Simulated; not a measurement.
# In2Li2P4K4, PBE: a self-consistent calculation at fixed positions

Program: an electronic-structure code (development build), plane waves with its own PAW datasets. The cell is a known structure type with other elements put in, then strained and with its atoms displaced. It was generated, and needn't be a real material.

## Input

Lengths are in Å, energies in eV and positions fractional. Keys for the starting density, mixing and convergence are left out.

```yaml
crystal:
  lattice:
    - [0.035488, -0.032043, 6.426507]
    - [6.727827, 0.09799, 0.036663]
    - [3.453525, 7.300063, -3.23119]
  atoms:
    - { symbol: In, position: [0.723224, 0.517807, 0.990418] }
    - { symbol: In, position: [0.21947, 0.499924, 0.99169] }
    - { symbol: Li, position: [0.300018, 0.04206, 0.976058] }
    - { symbol: Li, position: [0.70801, 0.990629, 0.97337] }
    - { symbol: P, position: [0.618912, 0.597741, 0.200862] }
    - { symbol: P, position: [0.354439, 0.326002, 0.814695] }
    - { symbol: P, position: [0.877316, 0.774028, 0.78984] }
    - { symbol: P, position: [0.067918, 0.222332, 0.134755] }
    - { symbol: K, position: [0.814206, 0.436544, 0.645293] }
    - { symbol: K, position: [0.124772, 0.588641, 0.334992] }
    - { symbol: K, position: [0.673392, 0.031965, 0.330402] }
    - { symbol: K, position: [0.359877, 0.938927, 0.670638] }
kpoints:
  mp_grid: { grid: [3, 3, 3], shift: [0.5, 0.5, 0.5] }
magnetization:
  spin_polarized: false
scf:
  occupations: { method: fermi_dirac }
  lower_state_search: "off"
hamiltonian:
  pseudopotentials: { kind: paw }
  xc: pbe
basis:
  ecutwfc: 420
```

## Result

- Free energy: -20781.6723 eV per cell, -1731.8060 eV per atom (its zero depends on the PAW datasets)
- Energy extrapolated to zero smearing: -20781.6722 eV per cell
- Valence electrons: 88
- k-points at the start of the run: 14
- Spin: not polarised

Electrons near each atom are the smooth valence density's integral over a sphere (radii in Å: In 1.40, Li 1.40, P 1.39, K 1.40). The spheres may overlap, only waves up to 11 Å⁻¹ are summed, and the values aren't ionic charges.

| Atom | Electrons |
|---|---|
| In 1 | 11.72 |
| In 2 | 11.80 |
| Li 3 | 3.07 |
| Li 4 | 2.56 |
| P 5 | 4.47 |
| P 6 | 4.51 |
| P 7 | 4.62 |
| P 8 | 4.67 |
| K 9 | 7.89 |
| K 10 | 7.86 |
| K 11 | 7.84 |
| K 12 | 7.86 |

Long-wave Fourier components of the smooth valence density, as its integral over the cell times exp(-iG·r), in electrons:

| h k l | d, Å | Re | Im |
|---|---|---|---|
| 0 0 1 | 7.232 | 19.1 | 2.49 |
| 0 1 1 | 6.168 | -17.2 | -1.83 |
| 0 1 0 | 6.031 | -20.0 | 1.67 |
| 1 0 -1 | 5.895 | -2.70 | 0.24 |
| 1 0 0 | 5.850 | 0.01 | 3.22 |
| 1 1 0 | 4.672 | -12.5 | -0.85 |
| 1 -1 -1 | 4.620 | -0.86 | 0.79 |
| 0 1 2 | 3.974 | -17.6 | -2.06 |
| 1 1 1 | 3.948 | 8.82 | -2.54 |
| 1 -1 -2 | 3.943 | 10.9 | 1.39 |
| 1 1 -1 | 3.901 | -12.5 | 1.74 |
| 1 0 -2 | 3.876 | -0.42 | -1.58 |
| 0 1 -1 | 3.865 | -14.8 | -2.15 |
| 1 -1 0 | 3.846 | -9.61 | -1.12 |

This state isn't known to be the ground state.
